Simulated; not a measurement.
# Ho2S2, r2SCAN +U: a self-consistent calculation at fixed positions

Program: an electronic-structure code (development build), plane waves with its own PAW datasets. The cell is a known structure type with other elements put in, at an estimated volume. It was generated, and needn't be a real material.

## Input

Lengths are in Å, energies in eV and positions fractional. Keys for the starting density, mixing and convergence are left out.

```yaml
crystal:
  lattice:
    - [2.702623, 2.702623, 5.405246]
    - [5.405246, 2.702623, 2.702623]
    - [2.702623, 5.405246, 2.702623]
  atoms:
    - { symbol: Ho, position: [0.0, 0.0, 0.0], spin: -4.0 }
    - { symbol: Ho, position: [0.5, 0.5, 0.5], spin: 4.0 }
    - { symbol: S, position: [0.25, 0.25, 0.25], spin: 0.0 }
    - { symbol: S, position: [0.75, 0.75, 0.75], spin: 0.0 }
kpoints:
  mp_grid: { grid: [6, 6, 6], shift: [0.0, 0.0, 0.0] }
magnetization:
  spin_polarized: true
scf:
  occupations: { method: fermi_dirac, width: 0.0118 }
hamiltonian:
  pseudopotentials: { kind: paw }
  xc: r2scan
  hubbard:
    projectors: all-electron-ortho-atomic
    sites: [{ species: Ho, l: f, u_eff: 4.52 }]
basis:
  ecutwfc: 500
```

## Result

- Free energy: -24484.1186 eV per cell, -6121.0297 eV per atom (its zero depends on the PAW datasets)
- Energy extrapolated to zero smearing: -24484.1183 eV per cell
- Valence electrons: 54
- k-points at the start of the run: 112 (the crystal's symmetry wasn't imposed)
- Spin: collinear
- Total spin moment of the cell: about 0.0 μB

Electrons near each atom are the smooth valence density's integral over a sphere (radii in Å: Ho 1.40, S 1.32). The spheres may overlap, only waves up to 11 Å⁻¹ are summed, and the values aren't ionic charges. The spin moments are the program's own, from other spheres that don't overlap.

| Atom | Electrons | Spin moment, μB |
|---|---|---|
| Ho 1 | 18.92 | -4.04 |
| Ho 2 | 18.92 | 4.04 |
| S 3 | 5.63 | 0.00 |
| S 4 | 5.63 | 0.00 |

Long-wave Fourier components of the smooth valence density, as its integral over the cell times exp(-iG·r), in electrons:

| h k l | d, Å | Re | Im |
|---|---|---|---|
| 0 1 1 | 3.121 | 21.8 | 0.00 |
| 1 0 1 | 3.121 | 21.8 | 0.00 |
| 1 1 0 | 3.121 | 21.8 | 0.00 |
| 2 2 2 | 3.121 | 21.8 | 0.00 |
| 1 1 2 | 2.703 | 29.2 | 0.00 |
| 1 2 1 | 2.703 | 29.2 | 0.00 |
| 2 1 1 | 2.703 | 29.2 | 0.00 |
| 3 3 2 | 1.911 | 18.7 | 0.00 |
| 0 1 -1 | 1.911 | 18.7 | 0.00 |
| 1 0 -1 | 1.911 | 18.7 | 0.00 |
| 1 -1 0 | 1.911 | 18.7 | 0.00 |
| 2 3 3 | 1.911 | 18.7 | 0.00 |
| 3 2 3 | 1.911 | 18.7 | 0.00 |
| 3 4 3 | 1.630 | 13.6 | 0.00 |

This state isn't known to be the ground state. An open f shell has many self-consistent states, and a run often ends in a higher one.
